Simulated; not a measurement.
# I4Bi4, PBE: a self-consistent calculation at fixed positions

Program: an electronic-structure code (development build), plane waves with its own PAW datasets. The cell is strained, with displaced atoms. It was generated, and needn't be a real material.

## Input

Lengths are in Å, energies in eV and positions fractional. Keys for the starting density, mixing and convergence are left out.

```yaml
crystal:
  lattice:
    - [-0.115003, 4.215912, 0.026581]
    - [7.017411, -2.294686, -0.141118]
    - [3.292996, -0.143511, -10.018791]
  atoms:
    - { symbol: I, position: [0.858742, 0.731298, 0.610784] }
    - { symbol: I, position: [0.163273, 0.253129, 0.388909] }
    - { symbol: Bi, position: [0.214729, 0.380427, 0.715908] }
    - { symbol: Bi, position: [0.822032, 0.597626, 0.269463] }
    - { symbol: Bi, position: [0.809606, 0.634, 0.987744] }
    - { symbol: Bi, position: [0.189266, 0.377571, 0.001556] }
    - { symbol: I, position: [0.543996, 0.089871, 0.800931] }
    - { symbol: I, position: [0.452563, 0.919762, 0.234565] }
kpoints:
  mp_grid: { grid: [5, 3, 2], shift: [0.5, 0.5, 0.5] }
magnetization:
  spin_polarized: false
scf:
  occupations: { method: fermi_dirac }
  lower_state_search: "off"
hamiltonian:
  pseudopotentials: { kind: paw }
  xc: pbe
basis:
  ecutwfc: 420
```

## Result

- Free energy: -79638.1670 eV per cell, -9954.7709 eV per atom (its zero depends on the PAW datasets)
- Energy extrapolated to zero smearing: -79638.1632 eV per cell
- Valence electrons: 128
- k-points at the start of the run: 15
- Spin: not polarised

Electrons near each atom are the smooth valence density's integral over a sphere (radii in Å: I 1.40, Bi 1.40). The spheres may overlap, only waves up to 11 Å⁻¹ are summed, and the values aren't ionic charges.

| Atom | Electrons |
|---|---|
| I 1 | 15.08 |
| I 2 | 15.08 |
| Bi 3 | 12.79 |
| Bi 4 | 12.76 |
| Bi 5 | 13.04 |
| Bi 6 | 13.00 |
| I 7 | 15.15 |
| I 8 | 15.10 |

Long-wave Fourier components of the smooth valence density, as the integral over the cell of the density times exp(-iG·r), in electrons:

| h k l | d, Å | Re | Im |
|---|---|---|---|
| 0 0 1 | 9.956 | 5.18 | -0.05 |
| 0 1 0 | 6.566 | -13.7 | -1.55 |
| 0 1 1 | 6.563 | 2.88 | -1.56 |
| 0 0 2 | 4.978 | -18.1 | 5.11 |
| 0 1 -1 | 4.803 | -15.7 | 1.00 |
| 0 1 2 | 4.799 | 5.63 | 6.58 |
| 1 -1 0 | 4.067 | 10.3 | -4.21 |
| 1 0 0 | 3.956 | 4.57 | -1.97 |
| 1 -1 -1 | 3.922 | -10.7 | -2.64 |
| 1 0 1 | 3.794 | -11.2 | 1.80 |
| 1 -1 1 | 3.625 | -13.2 | 3.58 |
| 1 0 -1 | 3.569 | -6.56 | 2.77 |
| 0 2 1 | 3.477 | 22.9 | -5.14 |
| 0 1 -2 | 3.457 | -38.8 | -4.51 |

This state isn't known to be the ground state.
